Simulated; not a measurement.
# Sb2Tm, PBEsol with spin-orbit coupling: a self-consistent calculation at fixed positions

Program: an electronic-structure code (development build), plane waves with its own PAW datasets. The cell is a known structure type with other elements put in, at an estimated volume. It was generated, and needn't be a real material.

## Input

Lengths are in Å, energies in eV and positions fractional. Keys for the starting density, mixing and convergence are left out.

```yaml
crystal:
  lattice:
    - [1.68473246, 2.9179183, 0.0]
    - [1.68473246, -2.9179183, 0.0]
    - [0.0, 0.0, -7.90206698]
  atoms:
    - { symbol: Sb, position: [0.5, 0.0, 0.66] }
    - { symbol: Sb, position: [0.0, 0.5, 0.34] }
    - { symbol: Tm, position: [0.0, 0.0, 0.0], spin: 2, spin_axis: [0.0, 0.0, -1.0] }
kpoints:
  mp_grid: { grid: [6, 6, 3], shift: [0.0, 0.0, 0.5] }
magnetization:
  noncollinear: true
  spin_orbit: true
scf:
  occupations: { method: fermi_dirac }
hamiltonian:
  pseudopotentials: { kind: paw_fr }
  xc: pbesol
basis:
  ecutwfc: 420
```

## Result

- Free energy: -25631.8536 eV per cell, -8543.9512 eV per atom (its zero depends on the PAW datasets)
- Energy extrapolated to zero smearing: -25631.7227 eV per cell
- Valence electrons: 53
- k-points at the start of the run: 39
- Spin: spinor wavefunctions
- Total spin moment of the cell: about (0.0, 0.0, -1.0) μB

Electrons near each atom are the smooth valence density's integral over a sphere (radii in Å: Sb 1.40, Tm 1.40). The spheres may overlap, only waves up to 11 Å⁻¹ are summed, and the values aren't ionic charges. The spin moments are the program's own, under a smooth weight round each atom that overlaps its neighbours', so an atom can show some of a neighbour's spin and they needn't add up to the total.

| Atom | Electrons | Spin moment (x, y, z), μB |
|---|---|---|
| Sb 1 | 13.06 | 0.00, 0.00, 0.00 |
| Sb 2 | 13.06 | 0.00, 0.00, 0.00 |
| Tm 3 | 20.90 | 0.00, 0.00, -1.00 |

Long-wave Fourier components of the smooth valence density, as its integral over the cell times exp(-iG·r), in electrons:

| h k l | d, Å | Re | Im |
|---|---|---|---|
| 0 0 1 | 7.902 | 6.79 | 0.00 |
| 0 0 2 | 3.951 | 8.84 | 0.00 |
| 0 1 0 | 2.918 | 15.5 | 0.00 |
| 1 0 0 | 2.918 | 15.5 | 0.00 |
| 1 -1 0 | 2.918 | -1.86 | 0.00 |
| 0 1 1 | 2.737 | 14.8 | 13.8 |
| 0 1 -1 | 2.737 | 14.8 | -13.8 |
| 1 0 1 | 2.737 | 14.8 | -13.8 |
| 1 0 -1 | 2.737 | 14.8 | 13.8 |
| 1 -1 1 | 2.737 | 23.6 | 0.00 |
| 1 -1 -1 | 2.737 | 23.6 | 0.00 |
| 0 0 3 | 2.634 | 30.1 | 0.00 |
| 0 1 2 | 2.347 | 13.3 | -12.6 |
| 0 1 -2 | 2.347 | 13.3 | 12.6 |

This state isn't known to be the ground state. An open f shell has many self-consistent states, and a run often ends in a higher one.
